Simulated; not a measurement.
# F6CoBi, r2SCAN +U: a self-consistent calculation at fixed positions

Program: an electronic-structure code (development build), plane waves with its own PAW datasets. The cell is a known structure type with other elements put in, then strained and with its atoms displaced. It was generated, and needn't be a real material.

## Input

Lengths are in Å, energies in eV and positions fractional. Keys for the starting density, mixing and convergence are left out.

```yaml
crystal:
  lattice:
    - [5.220647, 0.092772, -0.170403]
    - [-2.529981, 4.317364, -0.031957]
    - [-0.205434, -3.029735, 4.794572]
  atoms:
    - { symbol: F, position: [0.416695, 0.228509, 0.245387] }
    - { symbol: F, position: [0.016698, 0.444872, 0.267838] }
    - { symbol: F, position: [0.791487, 0.82388, 0.25686] }
    - { symbol: F, position: [0.581937, 0.782102, 0.753864] }
    - { symbol: F, position: [0.996649, 0.561268, 0.75487] }
    - { symbol: F, position: [0.179785, 0.161638, 0.745279] }
    - { symbol: Co, position: [0.482096, 0.96755, 0.490349] }
    - { symbol: Bi, position: [0.998349, 0.997315, 0.999297] }
kpoints:
  mp_grid: { grid: [4, 5, 4], shift: [0.0, 0.0, 0.5] }
magnetization:
  spin_polarized: true
scf:
  occupations: { method: fermi_dirac, width: 0.1237 }
hamiltonian:
  pseudopotentials: { kind: paw }
  xc: r2scan
  hubbard:
    projectors: all-electron-ortho-atomic
    sites: [{ species: Co, l: d, u_eff: 2.17 }]
basis:
  ecutwfc: 500
```

## Result

- Free energy: -22397.5434 eV per cell, -2799.6929 eV per atom (its zero depends on the PAW datasets)
- Energy extrapolated to zero smearing: -22397.4920 eV per cell
- Valence electrons: 74
- k-points at the start of the run: 40
- Spin: collinear
- Total spin moment of the cell: about 2.5 μB

Electrons near each atom are the smooth valence density's integral over a sphere (radii in Å: F 0.96, Co 1.39, Bi 1.40). The spheres may overlap, only waves up to 11 Å⁻¹ are summed, and the values aren't ionic charges. The spin moments are the program's own, from other spheres that don't overlap.

| Atom | Electrons | Spin moment, μB |
|---|---|---|
| F 1 | 6.78 | -0.04 |
| F 2 | 6.75 | -0.02 |
| F 3 | 6.71 | -0.03 |
| F 4 | 6.78 | -0.03 |
| F 5 | 6.74 | -0.04 |
| F 6 | 6.73 | -0.03 |
| Co 7 | 15.46 | 2.68 |
| Bi 8 | 13.46 | -0.05 |

Eigenvalues of the Hubbard occupation matrices (spin up; spin down):

- Co 7 3d: 1.00 1.00 1.00 1.00 1.00; 0.02 0.07 0.09 1.00 1.00

Long-wave Fourier components of the smooth valence density, as its integral over the cell times exp(-iG·r), in electrons:

| h k l | d, Å | Re | Im |
|---|---|---|---|
| 0 0 1 | 4.704 | -4.20 | -0.79 |
| 1 -1 0 | 4.241 | 1.60 | 2.20 |
| 0 1 -1 | 4.224 | 2.53 | -2.63 |
| 1 0 0 | 4.222 | 2.25 | -1.64 |
| 1 0 -1 | 3.968 | 17.8 | -0.35 |
| 1 -1 1 | 3.692 | 18.4 | -1.36 |
| 0 1 0 | 3.626 | 18.8 | 3.29 |
| 0 1 -2 | 2.813 | 23.0 | 2.02 |
| 1 -1 -1 | 2.793 | 23.0 | -1.85 |
| 1 0 1 | 2.682 | 21.5 | 3.01 |
| 2 -1 0 | 2.605 | 3.50 | 0.77 |
| 1 1 -1 | 2.574 | 5.84 | 2.28 |
| 1 -2 1 | 2.502 | 4.18 | -2.00 |
| 1 0 -2 | 2.490 | -8.65 | -1.15 |

This state isn't known to be the ground state.
